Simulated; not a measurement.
# Se4Os2, PBE +U: a self-consistent calculation at fixed positions

Program: an electronic-structure code (development build), plane waves with its own PAW datasets. The cell is a known structure type with other elements put in, at an estimated volume. It was generated, and needn't be a real material.

## Input

Lengths are in Å, energies in eV and positions fractional. Keys for the starting density, mixing and convergence are left out.

```yaml
crystal:
  lattice:
    - [0.0, 5.64118552, 0.0]
    - [5.64118552, 0.0, 0.0]
    - [2.82059226, 2.82059226, -4.53688688]
  atoms:
    - { symbol: Se, position: [0.375, 0.3522, 0.75] }
    - { symbol: Se, position: [0.6478, 0.125, 0.25] }
    - { symbol: Se, position: [0.875, 0.8978, 0.75] }
    - { symbol: Se, position: [0.1022, 0.625, 0.25] }
    - { symbol: Os, position: [0.0, 0.0, 0.0], spin: 2.0 }
    - { symbol: Os, position: [0.75, 0.25, 0.5], spin: 2.0 }
kpoints:
  mp_grid: { grid: [4, 4, 4], shift: [0.0, 0.0, 0.5] }
magnetization:
  spin_polarized: true
scf:
  occupations: { method: fermi_dirac, width: 0.0742 }
  lower_state_search: "off"
hamiltonian:
  pseudopotentials: { kind: paw }
  xc: pbe
  hubbard:
    projectors: all-electron-ortho-atomic
    sites:
      - { l: p, u_eff: 0.0, site: 0 }
      - { l: p, u_eff: 0.0, site: 1 }
      - { l: p, u_eff: 0.0, site: 2 }
      - { l: p, u_eff: 0.0, site: 3 }
      - { l: d, u_eff: 2.93, site: 4 }
      - { l: d, u_eff: 2.93, site: 5 }
    v: [{ species: [Os, Se], l: [d, p], v: 0.92, r_cut: 2.661 }]
basis:
  ecutwfc: 420
```

## Result

- Free energy: -44638.9018 eV per cell, -7439.8170 eV per atom (its zero depends on the PAW datasets)
- Energy extrapolated to zero smearing: -44638.8694 eV per cell
- Valence electrons: 96
- k-points at the start of the run: 32 (the crystal's symmetry wasn't imposed)
- Spin: collinear, with every site's spin moment under 0.01 μB

Electrons near each atom are the smooth valence density's integral over a sphere (radii in Å: Se 1.40, Os 1.40). The spheres may overlap, only waves up to 11 Å⁻¹ are summed, and the values aren't ionic charges.

| Atom | Electrons |
|---|---|
| Se 1 | 15.53 |
| Se 2 | 15.53 |
| Se 3 | 15.53 |
| Se 4 | 15.53 |
| Os 5 | 15.59 |
| Os 6 | 15.59 |

Long-wave Fourier components of the smooth valence density, as its integral over the cell times exp(-iG·r), in electrons:

| h k l | d, Å | Re | Im |
|---|---|---|---|
| 0 1 0 | 4.791 | 15.3 | -15.3 |
| 1 0 0 | 4.791 | 15.3 | 15.3 |
| 0 1 1 | 4.791 | 15.3 | 15.3 |
| 1 0 1 | 4.791 | 15.3 | -15.3 |
| 1 1 0 | 2.996 | 18.2 | 42.9 |
| 1 -1 1 | 2.996 | 18.2 | 42.9 |
| 1 -1 -1 | 2.996 | 18.2 | -42.9 |
| 1 1 2 | 2.996 | 18.2 | -42.9 |
| 0 2 1 | 2.821 | -23.7 | 0.00 |
| 2 0 1 | 2.821 | -23.7 | 0.00 |
| 0 1 -1 | 2.666 | 5.98 | 5.98 |
| 1 0 -1 | 2.666 | 5.98 | -5.98 |
| 0 1 2 | 2.666 | 5.98 | -5.98 |
| 1 0 2 | 2.666 | 5.98 | 5.98 |

This state isn't known to be the ground state.
